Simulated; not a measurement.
# Yb2Au2Sb2, a composed functional: a self-consistent calculation at fixed positions

Program: an electronic-structure code (development build), plane waves with its own PAW datasets. The cell matches entry 1510287 of the Crystallography Open Database, at 0.991 times its volume per atom.

## Input

Lengths are in Å, energies in eV and positions fractional. Keys for the starting density, mixing and convergence are left out.

```yaml
crystal:
  lattice:
    - [4.43906869, 0.0, 0.0]
    - [-2.21953435, 3.84435114, 0.0]
    - [0.0, 0.0, 7.97177767]
  atoms:
    - { symbol: Yb, position: [0.0, 0.0, 0.25] }
    - { symbol: Yb, position: [0.0, 0.0, 0.75] }
    - { symbol: Au, position: [0.3333, 0.6667, 0.044] }
    - { symbol: Au, position: [0.6666, 0.3333, 0.544] }
    - { symbol: Sb, position: [0.3333, 0.6667, 0.48] }
    - { symbol: Sb, position: [0.6666, 0.3333, 0.98] }
kpoints:
  mp_grid: { grid: [5, 5, 3], shift: [0.0, 0.0, 0.0] }
magnetization:
  spin_polarized: false
scf:
  occupations: { method: fermi_dirac }
  lower_state_search: "off"
hamiltonian:
  pseudopotentials: { kind: paw }
  xc: { exchange: rpbe, correlation: pbe }
basis:
  ecutwfc: 420
```

## Result

- Free energy: -66931.3976 eV per cell, -11155.2329 eV per atom (its zero depends on the PAW datasets)
- Energy extrapolated to zero smearing: -66931.3229 eV per cell
- Valence electrons: 116
- k-points at the start of the run: 24
- Spin: not polarised

Electrons near each atom are the smooth valence density's integral over a sphere (radii in Å: Yb 1.40, Au 1.40, Sb 1.40). The spheres may overlap, only waves up to 11 Å⁻¹ are summed, and the values aren't ionic charges.

| Atom | Electrons |
|---|---|
| Yb 1 | 22.07 |
| Yb 2 | 22.07 |
| Au 3 | 18.10 |
| Au 4 | 18.10 |
| Sb 5 | 13.39 |
| Sb 6 | 13.39 |

Long-wave Fourier components of the smooth valence density, as its integral over the cell times exp(-iG·r), in electrons:

| h k l | d, Å | Re | Im |
|---|---|---|---|
| 0 0 2 | 3.986 | 7.42 | -9.64 |
| 0 1 0 | 3.844 | 12.6 | 0.00 |
| 1 0 0 | 3.844 | 12.6 | -0.01 |
| 1 -1 0 | 3.844 | 12.6 | -0.01 |
| 0 1 1 | 3.463 | 8.41 | 4.79 |
| 0 1 -1 | 3.463 | -8.41 | 4.79 |
| 1 0 1 | 3.463 | -8.41 | -4.79 |
| 1 0 -1 | 3.463 | 8.41 | -4.79 |
| 1 -1 1 | 3.463 | 8.41 | 4.79 |
| 1 -1 -1 | 3.463 | -8.41 | 4.79 |
| 0 1 2 | 2.767 | -48.5 | 3.59 |
| 0 1 -2 | 2.767 | -48.5 | -3.59 |
| 1 0 2 | 2.767 | -48.5 | 3.58 |
| 1 0 -2 | 2.767 | -48.5 | -3.59 |

This state isn't known to be the ground state.
